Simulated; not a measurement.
# TbO4BrTl2, PBE: a self-consistent calculation at fixed positions

Program: an electronic-structure code (development build), plane waves with its own PAW datasets. The cell is a known structure type with other elements put in, then strained and with its atoms displaced. It was generated, and needn't be a real material.

## Input

Lengths are in Å, energies in eV and positions fractional. Keys for the starting density, mixing and convergence are left out.

```yaml
crystal:
  lattice:
    - [3.824315, -0.029472, -0.01241]
    - [-0.029472, 3.78565, 0.047029]
    - [-0.029287, 0.110989, 9.072456]
  atoms:
    - { symbol: Tb, position: [0.979512, 0.998613, 0.002536] }
    - { symbol: O, position: [0.521293, 0.048459, 0.839773] }
    - { symbol: O, position: [0.047476, 0.476988, 0.849334] }
    - { symbol: O, position: [0.446986, 0.000415, 0.158824] }
    - { symbol: O, position: [0.924961, 0.431892, 0.173237] }
    - { symbol: Br, position: [0.972882, 0.045658, 0.505986] }
    - { symbol: Tl, position: [0.508898, 0.491863, 0.724415] }
    - { symbol: Tl, position: [0.51327, 0.54399, 0.277227] }
kpoints:
  mp_grid: { grid: [5, 5, 2], shift: [0.0, 0.5, 0.0] }
magnetization:
  spin_polarized: false
scf:
  occupations: { method: fermi_dirac }
  lower_state_search: "off"
hamiltonian:
  pseudopotentials: { kind: paw }
  xc: pbe
basis:
  ecutwfc: 420
```

## Result

- Free energy: -37877.9722 eV per cell, -4734.7465 eV per atom (its zero depends on the PAW datasets)
- Energy extrapolated to zero smearing: -37877.6485 eV per cell
- Valence electrons: 76
- k-points at the start of the run: 26
- Spin: not polarised

Electrons near each atom are the smooth valence density's integral over a sphere (radii in Å: Tb 1.40, O 0.95, Br 1.40, Tl 1.40). The spheres may overlap, only waves up to 11 Å⁻¹ are summed, and the values aren't ionic charges.

| Atom | Electrons |
|---|---|
| Tb 1 | 16.90 |
| O 2 | 5.68 |
| O 3 | 5.65 |
| O 4 | 5.67 |
| O 5 | 5.70 |
| Br 6 | 6.00 |
| Tl 7 | 11.46 |
| Tl 8 | 11.59 |

Long-wave Fourier components of the smooth valence density, as its integral over the cell times exp(-iG·r), in electrons:

| h k l | d, Å | Re | Im |
|---|---|---|---|
| 0 0 1 | 9.070 | 19.8 | -0.42 |
| 0 0 2 | 4.535 | -7.73 | 0.00 |
| 1 0 0 | 3.824 | 0.19 | 3.43 |
| 0 1 0 | 3.784 | 1.19 | -3.51 |
| 1 0 -1 | 3.531 | 10.2 | 0.89 |
| 0 1 1 | 3.523 | 14.9 | -1.85 |
| 1 0 1 | 3.516 | 13.0 | 0.14 |
| 0 1 -1 | 3.462 | 9.72 | -0.77 |
| 0 0 3 | 3.023 | -2.38 | 1.46 |
| 0 1 2 | 2.941 | 26.1 | -1.94 |
| 1 0 -2 | 2.932 | 25.6 | 0.73 |
| 1 0 2 | 2.914 | 27.5 | 0.62 |
| 0 1 -2 | 2.871 | 26.4 | 1.42 |
| 1 -1 0 | 2.711 | 8.67 | 2.36 |

This state isn't known to be the ground state.
